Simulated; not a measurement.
# AgCd2Au, HSE06: a self-consistent calculation at fixed positions

Program: an electronic-structure code (development build), plane waves with its own PAW datasets. The cell is strained, with displaced atoms. It was generated, and needn't be a real material.

## Input

Lengths are in Å, energies in eV and positions fractional. Keys for the starting density, mixing and convergence are left out.

```yaml
crystal:
  lattice:
    - [-0.002057, 3.430351, 3.399643]
    - [3.434842, -0.02395, 3.421537]
    - [3.418187, 3.435589, -0.007295]
  atoms:
    - { symbol: Ag, position: [0.986066, 0.001005, 0.00978] }
    - { symbol: Cd, position: [0.258749, 0.24085, 0.248379] }
    - { symbol: Cd, position: [0.75203, 0.755996, 0.752996] }
    - { symbol: Au, position: [0.496851, 0.48981, 0.508968] }
kpoints:
  mp_grid: { grid: [3, 3, 3], shift: [0, 0, 0] }
magnetization:
  spin_polarized: false
scf:
  occupations: { method: fermi_dirac, width: 0.1355 }
hamiltonian:
  pseudopotentials: { kind: paw }
  xc: hse06
basis:
  ecutwfc: 420
```

## Result

The hybrid ran on the mesh above. Its free energy and density were then corrected to a 5×5×5 mesh, by adding the change that a PBE run showed between the two meshes.

- Free energy: -37262.9723 eV per cell, -9315.7431 eV per atom (its zero depends on the PAW datasets)
- Valence electrons: 78
- k-points at the start of the run: 14
- Spin: not polarised

Electrons near each atom are the smooth valence density's integral over a sphere (radii in Å: Ag 1.40, Cd 1.40, Au 1.40). The spheres may overlap, only waves up to 11 Å⁻¹ are summed, and the values aren't ionic charges.

| Atom | Electrons |
|---|---|
| Ag 1 | 18.01 |
| Cd 2 | 18.69 |
| Cd 3 | 18.69 |
| Au 4 | 17.80 |

Long-wave Fourier components of the smooth valence density, as its integral over the cell times exp(-iG·r), in electrons:

| h k l | d, Å | Re | Im |
|---|---|---|---|
| 0 1 0 | 3.983 | 2.10 | -1.00 |
| 0 0 1 | 3.958 | 1.03 | -0.11 |
| 1 0 0 | 3.950 | -0.13 | 1.04 |
| 1 1 1 | 3.946 | -0.70 | -0.06 |
| 1 0 1 | 3.445 | -2.31 | 1.00 |
| 0 1 1 | 3.428 | -2.30 | -1.00 |
| 1 1 0 | 3.414 | -2.41 | 2.92 |
| 1 -1 0 | 2.436 | 42.6 | -0.42 |
| 0 1 -1 | 2.435 | 42.6 | 2.03 |
| 1 2 1 | 2.424 | 42.4 | 0.58 |
| 1 1 2 | 2.423 | 42.5 | -1.45 |
| 2 1 1 | 2.415 | 42.3 | 0.16 |
| 1 0 -1 | 2.414 | 42.2 | 1.59 |
| 1 -1 1 | 2.083 | 0.31 | 1.10 |

This state isn't known to be the ground state.
